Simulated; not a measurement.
# B6La6Pt12, r2SCAN: a self-consistent calculation at fixed positions

Program: an electronic-structure code (development build), plane waves with its own PAW datasets. The cell is strained, with displaced atoms. It was generated, and needn't be a real material.

## Input

Lengths are in Å, energies in eV and positions fractional. Keys for the starting density, mixing and convergence are left out.

```yaml
crystal:
  lattice:
    - [8.347092, 4.847533, 0.019063]
    - [-2.788487, 4.858139, -0.00411]
    - [5.58436, -0.002523, 7.991659]
  atoms:
    - { symbol: B, position: [0.029482, 0.982421, 0.505289] }
    - { symbol: B, position: [0.494719, 0.523693, 0.50095] }
    - { symbol: B, position: [0.347515, 0.11066, 0.809025] }
    - { symbol: B, position: [0.835465, 0.646156, 0.827991] }
    - { symbol: B, position: [0.430634, 0.082309, 0.147946] }
    - { symbol: B, position: [0.910908, 0.629045, 0.180861] }
    - { symbol: La, position: [0.25746, 0.781654, 0.991592] }
    - { symbol: La, position: [0.74508, 0.277439, 0.031024] }
    - { symbol: La, position: [0.054594, 0.480938, 0.366286] }
    - { symbol: La, position: [0.553168, 0.956798, 0.364041] }
    - { symbol: La, position: [0.171173, 0.33063, 0.648933] }
    - { symbol: La, position: [0.672999, 0.800309, 0.685249] }
    - { symbol: Pt, position: [0.08393, 0.270995, 0.983758] }
    - { symbol: Pt, position: [0.588198, 0.703767, 0.001197] }
    - { symbol: Pt, position: [0.287033, 0.899256, 0.309155] }
    - { symbol: Pt, position: [0.764422, 0.441046, 0.350697] }
    - { symbol: Pt, position: [0.011927, 0.872049, 0.675572] }
    - { symbol: Pt, position: [0.525012, 0.306558, 0.677875] }
    - { symbol: Pt, position: [0.456043, 0.285992, 0.002651] }
    - { symbol: Pt, position: [0.908377, 0.804373, 0.00362] }
    - { symbol: Pt, position: [0.401721, 0.451937, 0.336866] }
    - { symbol: Pt, position: [0.894153, 0.938783, 0.36621] }
    - { symbol: Pt, position: [0.317544, 0.828976, 0.648417] }
    - { symbol: Pt, position: [0.837769, 0.362501, 0.658607] }
kpoints:
  mp_grid: { grid: [3, 4, 3], shift: [0.0, 0.5, 0.5] }
magnetization:
  spin_polarized: false
scf:
  occupations: { method: fermi_dirac }
  lower_state_search: "off"
hamiltonian:
  pseudopotentials: { kind: paw }
  xc: r2scan
basis:
  ecutwfc: 500
```

## Result

- Free energy: -188988.5945 eV per cell, -7874.5248 eV per atom (its zero depends on the PAW datasets)
- Energy extrapolated to zero smearing: -188988.4695 eV per cell
- Valence electrons: 300
- k-points at the start of the run: 18
- Spin: not polarised

Electrons near each atom are the smooth valence density's integral over a sphere (radii in Å: B 1.15, La 1.40, Pt 1.40). The spheres may overlap, only waves up to 11 Å⁻¹ are summed, and the values aren't ionic charges.

| Atom | Electrons |
|---|---|
| B 1 | 3.27 |
| B 2 | 2.97 |
| B 3 | 2.99 |
| B 4 | 3.31 |
| B 5 | 3.18 |
| B 6 | 3.01 |
| La 7 | 8.16 |
| La 8 | 8.27 |
| La 9 | 8.31 |
| La 10 | 8.28 |
| La 11 | 8.27 |
| La 12 | 8.32 |
| Pt 13 | 17.05 |
| Pt 14 | 17.26 |
| Pt 15 | 17.25 |
| Pt 16 | 17.16 |
| Pt 17 | 17.36 |
| Pt 18 | 17.08 |
| Pt 19 | 17.18 |
| Pt 20 | 17.09 |
| Pt 21 | 17.20 |
| Pt 22 | 17.14 |
| Pt 23 | 17.38 |
| Pt 24 | 17.34 |

Long-wave Fourier components of the smooth valence density, as the integral over the cell of the density times exp(-iG·r), in electrons:

| h k l | d, Å | Re | Im |
|---|---|---|---|
| 1 0 1 | 8.274 | -6.63 | 9.34 |
| 1 0 0 | 8.245 | -3.63 | 6.19 |
| 0 0 1 | 7.980 | -6.40 | 3.69 |
| 0 1 -1 | 5.288 | -7.93 | -6.42 |
| 0 1 0 | 5.283 | -4.91 | 5.28 |
| 1 1 0 | 4.856 | 22.0 | -5.45 |
| 1 -1 1 | 4.834 | 30.6 | 5.15 |
| 2 0 1 | 4.826 | 37.7 | -8.06 |
| 1 0 2 | 4.667 | 1.29 | 8.35 |
| 1 0 -1 | 4.651 | -4.42 | -4.42 |
| 1 1 1 | 4.149 | -23.6 | 5.20 |
| 1 1 -1 | 4.147 | -26.7 | 1.38 |
| 1 -1 2 | 4.141 | 13.7 | 36.3 |
| 2 0 2 | 4.137 | 10.8 | -26.0 |

This state isn't known to be the ground state.
